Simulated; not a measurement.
# S16Tl2Zn10, a composed functional: a self-consistent calculation at fixed positions

Program: an electronic-structure code (development build), plane waves with its own PAW datasets. The cell is a crystal's, with a point defect. It was generated, and needn't be a real material.

## Input

Lengths are in Å, energies in eV and positions fractional. Keys for the starting density, mixing and convergence are left out.

```yaml
crystal:
  lattice:
    - [-0.167862, 6.565738, 0.133822]
    - [8.722027, -1.863467, 0.139904]
    - [1.791885, 3.063094, -8.213687]
  atoms:
    - { symbol: S, position: [0.321738, 0.51661, 0.658146] }
    - { symbol: S, position: [0.813013, 0.525881, 0.654525] }
    - { symbol: S, position: [0.222379, 0.485261, 0.337725] }
    - { symbol: S, position: [0.705167, 0.483232, 0.339191] }
    - { symbol: Tl, position: [0.995998, 0.000894, 0.00642] }
    - { symbol: Tl, position: [0.503762, 0.006818, 0.000807] }
    - { symbol: Zn, position: [0.0347, 0.005446, 0.500773] }
    - { symbol: Zn, position: [0.525475, 0.001966, 0.503284] }
    - { symbol: Zn, position: [0.334183, 0.289278, 0.51454] }
    - { symbol: Zn, position: [0.845463, 0.302306, 0.507705] }
    - { symbol: S, position: [0.197265, 0.702199, 0.491631] }
    - { symbol: Zn, position: [0.698446, 0.694773, 0.500229] }
    - { symbol: S, position: [0.471867, 0.174235, 0.675786] }
    - { symbol: S, position: [0.966271, 0.167892, 0.678521] }
    - { symbol: S, position: [0.065169, 0.831161, 0.32592] }
    - { symbol: S, position: [0.559601, 0.821338, 0.314864] }
    - { symbol: S, position: [0.350218, 0.320977, 0.997726] }
    - { symbol: S, position: [0.851872, 0.327203, 0.995707] }
    - { symbol: S, position: [0.174976, 0.674928, 0.005247] }
    - { symbol: S, position: [0.688664, 0.681731, 0.007025] }
    - { symbol: Zn, position: [0.486437, 0.575343, 0.854366] }
    - { symbol: Zn, position: [0.995742, 0.58317, 0.854827] }
    - { symbol: Zn, position: [0.052977, 0.413395, 0.144058] }
    - { symbol: Zn, position: [0.557561, 0.419445, 0.144114] }
    - { symbol: S, position: [0.137105, 0.847935, 0.677356] }
    - { symbol: S, position: [0.637624, 0.853108, 0.673356] }
    - { symbol: Zn, position: [0.399836, 0.158762, 0.32211] }
    - { symbol: S, position: [0.894254, 0.149767, 0.31991] }
kpoints:
  mp_grid: { grid: [3, 2, 2], shift: [0.5, 0.5, 0.5] }
magnetization:
  spin_polarized: false
scf:
  occupations: { method: gaussian, width: 0.1094 }
  lower_state_search: "off"
hamiltonian:
  pseudopotentials: { kind: paw }
  xc:
    exchange: { pbe: { weight: 1.0, kappa: 0.676, mu: 0.1958 } }
    correlation: pbe
total_charge: -2
basis:
  ecutwfc: 420
```

## Result

- Free energy: -70194.9683 eV per cell, -2506.9632 eV per atom (its zero depends on the PAW datasets)
- Energy extrapolated to zero smearing: -70194.9219 eV per cell
- Valence electrons: 244
- k-points at the start of the run: 6
- Spin: not polarised

Electrons near each atom are the smooth valence density's integral over a sphere (radii in Å: S 1.32, Tl 1.40, Zn 1.40). The spheres may overlap, only waves up to 11 Å⁻¹ are summed, and the values aren't ionic charges.

| Atom | Electrons |
|---|---|
| S 1 | 5.39 |
| S 2 | 5.42 |
| S 3 | 5.36 |
| S 4 | 5.39 |
| Tl 5 | 11.19 |
| Tl 6 | 11.20 |
| Zn 7 | 11.76 |
| Zn 8 | 11.72 |
| Zn 9 | 11.82 |
| Zn 10 | 11.69 |
| S 11 | 5.42 |
| Zn 12 | 11.80 |
| S 13 | 5.46 |
| S 14 | 5.43 |
| S 15 | 5.40 |
| S 16 | 5.33 |
| S 17 | 5.42 |
| S 18 | 5.46 |
| S 19 | 5.44 |
| S 20 | 5.37 |
| Zn 21 | 11.64 |
| Zn 22 | 11.76 |
| Zn 23 | 11.72 |
| Zn 24 | 11.80 |
| S 25 | 5.46 |
| S 26 | 5.46 |
| Zn 27 | 11.42 |
| S 28 | 5.46 |

Long-wave Fourier components of the smooth valence density, as its integral over the cell times exp(-iG·r), in electrons:

| h k l | d, Å | Re | Im |
|---|---|---|---|
| 0 1 0 | 8.498 | -10.4 | -12.3 |
| 0 0 1 | 8.311 | -22.0 | -4.63 |
| 0 1 1 | 6.643 | -40.4 | 4.44 |
| 1 0 0 | 5.969 | -6.47 | 1.82 |
| 1 0 1 | 5.956 | 1.90 | 0.93 |
| 1 -1 0 | 5.709 | 7.31 | -6.74 |
| 0 1 -1 | 5.425 | -1.11 | 10.7 |
| 1 -1 1 | 5.237 | -11.6 | 3.16 |
| 1 1 1 | 4.583 | 7.80 | 9.30 |
| 1 1 0 | 4.338 | -10.3 | -1.72 |
| 1 -1 -1 | 4.309 | -1.80 | 4.14 |
| 0 2 0 | 4.249 | 20.2 | -4.76 |
| 1 0 -1 | 4.193 | 6.65 | -6.90 |
| 1 0 2 | 4.178 | 6.20 | 4.28 |

This state isn't known to be the ground state.
